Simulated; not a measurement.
# PdCoO2, PBE: a self-consistent calculation at fixed positions

Program: an electronic-structure code (development build), plane waves with its own PAW datasets. The cell is strained, with displaced atoms. It was generated, and needn't be a real material.

## Input

Lengths are in Å, energies in eV and positions fractional. Keys for the starting density, mixing and convergence are left out.

```yaml
crystal:
  lattice:
    - [1.46925, 2.422478, -0.048666]
    - [-1.390585, 2.377061, 0.011178]
    - [-0.151589, -1.645188, 6.025909]
  atoms:
    - { symbol: Pd, position: [0.006505, 0.079173, 0.008821] }
    - { symbol: Co, position: [0.474757, 0.500813, 0.488366] }
    - { symbol: O, position: [0.07358, 0.113985, 0.328034] }
    - { symbol: O, position: [0.915289, 0.921034, 0.67808] }
kpoints:
  mp_grid: { grid: [7, 7, 3], shift: [0.5, 0.0, 0.5] }
magnetization:
  spin_polarized: false
scf:
  occupations: { method: fermi_dirac }
  lower_state_search: "off"
hamiltonian:
  pseudopotentials: { kind: paw }
  xc: pbe
basis:
  ecutwfc: 420
```

## Result

- Free energy: -13231.8798 eV per cell, -3307.9700 eV per atom (its zero depends on the PAW datasets)
- Energy extrapolated to zero smearing: -13231.8635 eV per cell
- Valence electrons: 47
- k-points at the start of the run: 74
- Spin: not polarised

Electrons near each atom are the smooth valence density's integral over a sphere (radii in Å: Pd 1.40, Co 1.39, O 0.95). The spheres may overlap, only waves up to 11 Å⁻¹ are summed, and the values aren't ionic charges.

| Atom | Electrons |
|---|---|
| Pd 1 | 17.52 |
| Co 2 | 17.75 |
| O 3 | 5.76 |
| O 4 | 5.67 |

Long-wave Fourier components of the smooth valence density, as its integral over the cell times exp(-iG·r), in electrons:

| h k l | d, Å | Re | Im |
|---|---|---|---|
| 0 0 1 | 6.009 | -4.57 | -1.89 |
| 0 0 2 | 3.005 | 18.8 | 0.70 |
| 1 0 0 | 2.452 | 5.11 | -1.93 |
| 1 0 -1 | 2.427 | 20.7 | 1.10 |
| 0 1 0 | 2.408 | 3.25 | -5.08 |
| 1 1 -1 | 2.382 | 1.61 | -5.40 |
| 0 1 -1 | 2.322 | 19.8 | -4.76 |
| 1 1 0 | 2.310 | 21.4 | -3.18 |
| 0 1 1 | 2.158 | 11.4 | -2.87 |
| 1 0 1 | 2.140 | 12.5 | 1.46 |
| 1 1 -2 | 2.130 | 11.1 | -3.04 |
| 1 0 -2 | 2.092 | -7.73 | 0.02 |
| 0 0 3 | 2.003 | 4.05 | -3.73 |
| 0 1 -2 | 1.984 | -8.13 | -0.93 |

This state isn't known to be the ground state.
